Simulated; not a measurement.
# F6CdSn, r2SCANh: a self-consistent calculation at fixed positions

Program: an electronic-structure code (development build), plane waves with its own PAW datasets. The cell is strained, with displaced atoms. It was generated, and needn't be a real material.

## Input

Lengths are in Å, energies in eV and positions fractional. Keys for the starting density, mixing and convergence are left out.

```yaml
crystal:
  lattice:
    - [5.327044, -0.027183, 0.043246]
    - [-2.687063, 4.690451, 0.016436]
    - [0.054537, -3.07843, 4.765445]
  atoms:
    - { symbol: F, position: [0.473978, 0.268366, 0.278392] }
    - { symbol: F, position: [0.017788, 0.427697, 0.215073] }
    - { symbol: F, position: [0.83674, 0.885596, 0.292326] }
    - { symbol: F, position: [0.592642, 0.779523, 0.754776] }
    - { symbol: F, position: [0.952328, 0.502513, 0.724589] }
    - { symbol: F, position: [0.208161, 0.153607, 0.701627] }
    - { symbol: Cd, position: [0.457797, 0.88148, 0.426959] }
    - { symbol: Sn, position: [0.948916, 0.003907, 0.986603] }
kpoints:
  mp_grid: { grid: [3, 3, 2], shift: [0, 0, 0] }
magnetization:
  spin_polarized: false
scf:
  occupations: { method: fermi_dirac, width: 0.0372 }
hamiltonian:
  pseudopotentials: { kind: paw }
  xc: r2scanh
basis:
  ecutwfc: 500
```

## Result

The hybrid ran on the mesh above. Its free energy and density were then corrected to a 4×5×4 mesh, by adding the change that an r2SCAN run showed between the two meshes.

- Free energy: -19163.2759 eV per cell, -2395.4095 eV per atom (its zero depends on the PAW datasets)
- Valence electrons: 76
- k-points at the start of the run: 10
- Spin: not polarised

Electrons near each atom are the smooth valence density's integral over a sphere (radii in Å: F 0.96, Cd 1.40, Sn 1.40). The spheres may overlap, only waves up to 11 Å⁻¹ are summed, and the values aren't ionic charges.

| Atom | Electrons |
|---|---|
| F 1 | 6.63 |
| F 2 | 6.81 |
| F 3 | 6.72 |
| F 4 | 6.85 |
| F 5 | 6.63 |
| F 6 | 6.65 |
| Cd 7 | 18.41 |
| Sn 8 | 12.72 |

Long-wave Fourier components of the smooth valence density, as the integral over the cell of the density times exp(-iG·r), in electrons:

| h k l | d, Å | Re | Im |
|---|---|---|---|
| 0 0 1 | 4.790 | -8.61 | -6.27 |
| 0 1 -1 | 4.425 | -1.54 | -4.41 |
| 1 0 0 | 4.417 | -0.21 | 1.83 |
| 1 -1 0 | 4.415 | 0.07 | 11.6 |
| 0 1 0 | 3.949 | 17.6 | 6.40 |
| 1 -1 1 | 3.914 | 17.6 | 5.79 |
| 1 0 -1 | 3.840 | 20.1 | 0.20 |
| 1 0 1 | 2.864 | 20.3 | 11.2 |
| 1 -1 -1 | 2.834 | 14.0 | -6.28 |
| 0 1 -2 | 2.826 | 26.9 | -5.22 |
| 1 -2 1 | 2.703 | 4.44 | -5.40 |
| 1 1 -1 | 2.679 | 1.50 | 12.5 |
| 2 -1 0 | 2.663 | 3.96 | 3.82 |
| 0 1 1 | 2.467 | -4.10 | -9.59 |

This state isn't known to be the ground state.
